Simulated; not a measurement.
# Se2NaV, PBE with spin-orbit coupling: a self-consistent calculation at fixed positions

Program: an electronic-structure code (development build), plane waves with its own PAW datasets. The cell is a known structure type with other elements put in, then strained and with its atoms displaced. It was generated, and needn't be a real material.

## Input

Lengths are in Å, energies in eV and positions fractional. Keys for the starting density, mixing and convergence are left out.

```yaml
crystal:
  lattice:
    - [3.720133, -0.00306, 0.026434]
    - [-1.862717, 3.222607, -0.036161]
    - [-1.811823, 1.025984, 6.948295]
  atoms:
    - { symbol: Se, position: [0.268211, 0.704217, 0.814364] }
    - { symbol: Se, position: [0.8043, 0.341053, 0.223834] }
    - { symbol: Na, position: [0.523119, 0.491632, 0.483648] }
    - { symbol: V, position: [0.963209, 0.020154, 0.972143], spin: 2, spin_axis: [0.99997, -0.00082, 0.00711] }
kpoints:
  mp_grid: { grid: [6, 6, 3], shift: [0.0, 0.0, 0.0] }
magnetization:
  noncollinear: true
  spin_orbit: true
scf:
  occupations: { method: fermi_dirac }
hamiltonian:
  pseudopotentials: { kind: paw_fr }
  xc: pbe
basis:
  ecutwfc: 420
```

## Result

- Free energy: -15340.2722 eV per cell, -3835.0680 eV per atom (its zero depends on the PAW datasets)
- Energy extrapolated to zero smearing: -15340.2274 eV per cell
- Valence electrons: 54
- k-points at the start of the run: 108
- Spin: spinor wavefunctions
- Total spin moment of the cell: about (1.1, 1.6, -0.5) μB

Electrons near each atom are the smooth valence density's integral over a sphere (radii in Å: Se 1.40, Na 1.40, V 1.40). The spheres may overlap, only waves up to 11 Å⁻¹ are summed, and the values aren't ionic charges. The spin moments are the program's own, under a smooth weight round each atom that overlaps its neighbours', so an atom can show some of a neighbour's spin and they needn't add up to the total.

| Atom | Electrons | Spin moment (x, y, z), μB |
|---|---|---|
| Se 1 | 15.33 | 0.01, 0.01, 0.00 |
| Se 2 | 15.08 | -0.04, -0.06, 0.02 |
| Na 3 | 8.35 | 0.00, 0.00, 0.00 |
| V 4 | 12.20 | 1.01, 1.40, -0.42 |

Long-wave Fourier components of the smooth valence density, as its integral over the cell times exp(-iG·r), in electrons:

| h k l | d, Å | Re | Im |
|---|---|---|---|
| 0 0 1 | 6.968 | 11.6 | 0.13 |
| 0 0 2 | 3.484 | -4.13 | 9.41 |
| 0 1 0 | 3.190 | -7.57 | -0.11 |
| 1 0 0 | 3.184 | 4.21 | 2.39 |
| 1 -1 -1 | 3.176 | 2.77 | 3.64 |
| 1 -1 0 | 3.097 | -6.55 | 3.52 |
| 1 0 -1 | 3.072 | -5.38 | 1.02 |
| 0 1 1 | 3.066 | -6.10 | 7.18 |
| 0 1 -1 | 2.759 | 29.4 | -2.98 |
| 1 0 1 | 2.747 | 32.5 | -4.05 |
| 1 -1 -2 | 2.720 | 33.1 | 0.60 |
| 1 -1 1 | 2.577 | -10.6 | 6.64 |
| 1 0 -2 | 2.544 | -10.7 | 1.14 |
| 0 1 2 | 2.534 | -1.31 | 1.04 |

This state isn't known to be the ground state.
